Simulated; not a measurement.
# F6NaBiCs2, a composed functional: a self-consistent calculation at fixed positions

Program: an electronic-structure code (development build), plane waves with its own PAW datasets. The cell is a known structure type with other elements put in, at an estimated volume, with no exact symmetry. It was generated, and needn't be a real material.

## Input

Lengths are in Å, energies in eV and positions fractional. Keys for the starting density, mixing and convergence are left out.

```yaml
crystal:
  lattice:
    - [-0.03508572, 4.62045008, 4.71275071]
    - [4.71019266, -0.09134758, 4.76901257]
    - [4.62674026, 4.59326054, -0.00789619]
  atoms:
    - { symbol: F, position: [0.767956, 0.225562, 0.249637] }
    - { symbol: F, position: [0.235758, 0.747065, 0.249435] }
    - { symbol: F, position: [0.24516, 0.756236, 0.758077] }
    - { symbol: F, position: [0.757366, 0.236132, 0.749999] }
    - { symbol: F, position: [0.223692, 0.250904, 0.768346] }
    - { symbol: F, position: [0.765311, 0.770335, 0.225173] }
    - { symbol: Na, position: [0.501693, 0.500186, 0.501502] }
    - { symbol: Bi, position: [0.006161, 0.001781, 0.995082] }
    - { symbol: Cs, position: [0.249218, 0.250458, 0.256998] }
    - { symbol: Cs, position: [0.751026, 0.753812, 0.749895] }
kpoints:
  mp_grid: { grid: [4, 3, 4], shift: [0.5, 0.5, 0.5] }
magnetization:
  spin_polarized: false
scf:
  occupations: { method: fermi_dirac }
  lower_state_search: "off"
hamiltonian:
  pseudopotentials: { kind: paw }
  xc: { exchange: { rpw86: 0.83, pbe: 0.17 }, correlation: pbesol }
basis:
  ecutwfc: 420
```

## Result

- Free energy: -30337.5155 eV per cell, -3033.7515 eV per atom (its zero depends on the PAW datasets)
- Energy extrapolated to zero smearing: -30337.5155 eV per cell
- Valence electrons: 84
- k-points at the start of the run: 24
- Spin: not polarised

Electrons near each atom are the smooth valence density's integral over a sphere (radii in Å: F 0.96, Na 1.40, Bi 1.40, Cs 1.40). The spheres may overlap, only waves up to 11 Å⁻¹ are summed, and the values aren't ionic charges.

| Atom | Electrons |
|---|---|
| F 1 | 6.68 |
| F 2 | 6.68 |
| F 3 | 6.68 |
| F 4 | 6.67 |
| F 5 | 6.68 |
| F 6 | 6.68 |
| Na 7 | 8.25 |
| Bi 8 | 12.64 |
| Cs 9 | 6.66 |
| Cs 10 | 6.66 |

Long-wave Fourier components of the smooth valence density, as its integral over the cell times exp(-iG·r), in electrons:

| h k l | d, Å | Re | Im |
|---|---|---|---|
| 0 1 0 | 5.509 | 6.46 | -0.08 |
| 1 0 0 | 5.423 | 7.38 | -0.32 |
| 0 0 1 | 5.380 | 5.59 | 0.48 |
| 1 1 1 | 5.367 | 5.66 | -0.01 |
| 1 1 0 | 4.744 | 20.7 | 1.11 |
| 0 1 1 | 4.685 | 20.5 | 0.20 |
| 1 0 1 | 4.651 | 20.5 | -0.43 |
| 1 2 1 | 3.350 | 11.4 | 1.08 |
| 0 1 -1 | 3.344 | 11.4 | 1.10 |
| 1 -1 0 | 3.343 | 11.4 | 2.47 |
| 1 0 -1 | 3.317 | 11.5 | -0.19 |
| 2 1 1 | 3.299 | 11.2 | -2.94 |
| 1 1 2 | 3.260 | 10.8 | -0.93 |
| 1 2 0 | 2.878 | -0.57 | -0.01 |

This state isn't known to be the ground state.
